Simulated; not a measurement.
# Li4Te2O6, r2SCAN: a self-consistent calculation at fixed positions

Program: an electronic-structure code (development build), plane waves with its own PAW datasets. The cell matches entry 1537117 of the Crystallography Open Database, at 1.045 times its volume per atom.

## Input

Lengths are in Å, energies in eV and positions fractional. Keys for the starting density, mixing and convergence are left out.

```yaml
crystal:
  lattice:
    - [2.56726864, 4.85041269, 0.0]
    - [2.56726864, -4.85041269, 0.0]
    - [1.33437085, 0.0, -13.85801465]
  atoms:
    - { symbol: Li, position: [0.9587, 0.6381, 0.0651] }
    - { symbol: Li, position: [0.3619, 0.0413, 0.9349] }
    - { symbol: Li, position: [0.0413, 0.3619, 0.9349] }
    - { symbol: Li, position: [0.6381, 0.9587, 0.0651] }
    - { symbol: Te, position: [0.2604, 0.2604, 0.1604] }
    - { symbol: Te, position: [0.7396, 0.7396, 0.8396] }
    - { symbol: O, position: [0.3334, 0.0338, 0.0815] }
    - { symbol: O, position: [0.9662, 0.6666, 0.9185] }
    - { symbol: O, position: [0.6666, 0.9662, 0.9185] }
    - { symbol: O, position: [0.0338, 0.3334, 0.0815] }
    - { symbol: O, position: [0.6414, 0.6414, 0.136] }
    - { symbol: O, position: [0.3586, 0.3586, 0.864] }
kpoints:
  mp_grid: { grid: [4, 4, 2], shift: [0.0, 0.0, 0.5] }
magnetization:
  spin_polarized: false
scf:
  occupations: { method: fermi_dirac }
  lower_state_search: "off"
hamiltonian:
  pseudopotentials: { kind: paw }
  xc: r2scan
basis:
  ecutwfc: 500
```

## Result

- Free energy: -18226.8559 eV per cell, -1518.9047 eV per atom (its zero depends on the PAW datasets)
- Energy extrapolated to zero smearing: -18226.8559 eV per cell
- Valence electrons: 80
- k-points at the start of the run: 10
- Spin: not polarised

Electrons near each atom are the smooth valence density's integral over a sphere (radii in Å: Li 1.40, Te 1.40, O 0.95). The spheres may overlap, only waves up to 11 Å⁻¹ are summed, and the values aren't ionic charges.

| Atom | Electrons |
|---|---|
| Li 1 | 3.47 |
| Li 2 | 3.47 |
| Li 3 | 3.47 |
| Li 4 | 3.47 |
| Te 5 | 14.59 |
| Te 6 | 14.59 |
| O 7 | 5.76 |
| O 8 | 5.76 |
| O 9 | 5.76 |
| O 10 | 5.76 |
| O 11 | 5.68 |
| O 12 | 5.68 |

Long-wave Fourier components of the smooth valence density, as the integral over the cell of the density times exp(-iG·r), in electrons:

| h k l | d, Å | Re | Im |
|---|---|---|---|
| 0 0 1 | 13.858 | 55.8 | 0.00 |
| 0 0 2 | 6.929 | 5.54 | 0.00 |
| 1 -1 0 | 4.850 | 25.1 | 0.00 |
| 0 0 3 | 4.619 | -29.4 | 0.00 |
| 1 -1 1 | 4.578 | 10.6 | 0.00 |
| 1 -1 -1 | 4.578 | 10.6 | 0.00 |
| 0 1 0 | 4.522 | -1.77 | 0.00 |
| 1 0 0 | 4.522 | -1.77 | 0.00 |
| 0 1 1 | 4.410 | -16.9 | 0.00 |
| 1 0 1 | 4.410 | -16.9 | 0.00 |
| 0 1 -1 | 4.195 | 17.5 | 0.00 |
| 1 0 -1 | 4.195 | 17.5 | 0.00 |
| 1 -1 2 | 3.974 | -17.1 | 0.00 |
| 1 -1 -2 | 3.974 | -17.1 | 0.00 |

This state isn't known to be the ground state.
